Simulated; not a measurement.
# Ba2PdO3, a composed functional: a self-consistent calculation at fixed positions

Program: an electronic-structure code (development build), plane waves with its own PAW datasets. The cell matches entry 1000071 of the Crystallography Open Database, at 0.970 times its volume per atom.

## Input

Lengths are in Å, energies in eV and positions fractional. Keys for the starting density, mixing and convergence are left out.

```yaml
crystal:
  lattice:
    - [0.0, 0.0, 3.797606]
    - [0.0, -4.038953, 0.0]
    - [6.600422, 2.019477, -1.898803]
  atoms:
    - { symbol: Ba, position: [0.3539, 0.3539, 0.7078], spin: 0.0 }
    - { symbol: Ba, position: [0.6461, 0.6461, 0.2922], spin: 0.0 }
    - { symbol: Pd, position: [0.0, 0.0, 0.0], spin: 1.0 }
    - { symbol: O, position: [0.0, 0.5, 0.0], spin: 0.0 }
    - { symbol: O, position: [0.1519, 0.1519, 0.3038], spin: 0.0 }
    - { symbol: O, position: [0.8481, 0.8481, 0.6962], spin: 0.0 }
kpoints:
  mp_grid: { grid: [3, 3, 2], shift: [0, 0, 0] }
magnetization:
  spin_polarized: true
scf:
  occupations: { method: fermi_dirac, width: 0.021 }
hamiltonian:
  pseudopotentials: { kind: paw }
  xc: { preset: r2scan0, exx: 0.331 }
basis:
  ecutwfc: 500
```

## Result

The hybrid ran on the mesh above. Its free energy and density were then corrected to a 5×5×3 mesh, by adding the change that an r2SCAN run showed between the two meshes.

- Free energy: -20623.2242 eV per cell, -3437.2040 eV per atom (its zero depends on the PAW datasets)
- Valence electrons: 56
- k-points at the start of the run: 10
- Spin: collinear, with every site's spin moment under 0.01 μB

Electrons near each atom are the smooth valence density's integral over a sphere (radii in Å: Ba 1.40, Pd 1.40, O 0.95). The spheres may overlap, only waves up to 11 Å⁻¹ are summed, and the values aren't ionic charges.

| Atom | Electrons |
|---|---|
| Ba 1 | 7.41 |
| Ba 2 | 7.41 |
| Pd 3 | 17.69 |
| O 4 | 5.77 |
| O 5 | 5.71 |
| O 6 | 5.71 |

Long-wave Fourier components of the smooth valence density, as its integral over the cell times exp(-iG·r), in electrons:

| h k l | d, Å | Re | Im |
|---|---|---|---|
| 0 0 1 | 6.600 | 14.1 | 0.00 |
| 0 1 -1 | 3.862 | 8.31 | 0.00 |
| 0 1 0 | 3.862 | 8.31 | 0.00 |
| 1 0 0 | 3.650 | 18.4 | 0.00 |
| 1 0 -1 | 3.650 | 18.4 | 0.00 |
| 0 0 2 | 3.300 | 2.53 | 0.00 |
| 0 1 1 | 2.975 | 4.45 | 0.00 |
| 0 1 -2 | 2.975 | 4.45 | 0.00 |
| 1 0 1 | 2.875 | 12.8 | 0.00 |
| 1 0 -2 | 2.875 | 12.8 | 0.00 |
| 1 1 -1 | 2.767 | 21.0 | 0.00 |
| 1 -1 0 | 2.767 | 21.0 | 0.00 |
| 1 1 0 | 2.552 | 1.93 | 0.00 |
| 1 1 -2 | 2.552 | 1.93 | 0.00 |

This state isn't known to be the ground state.
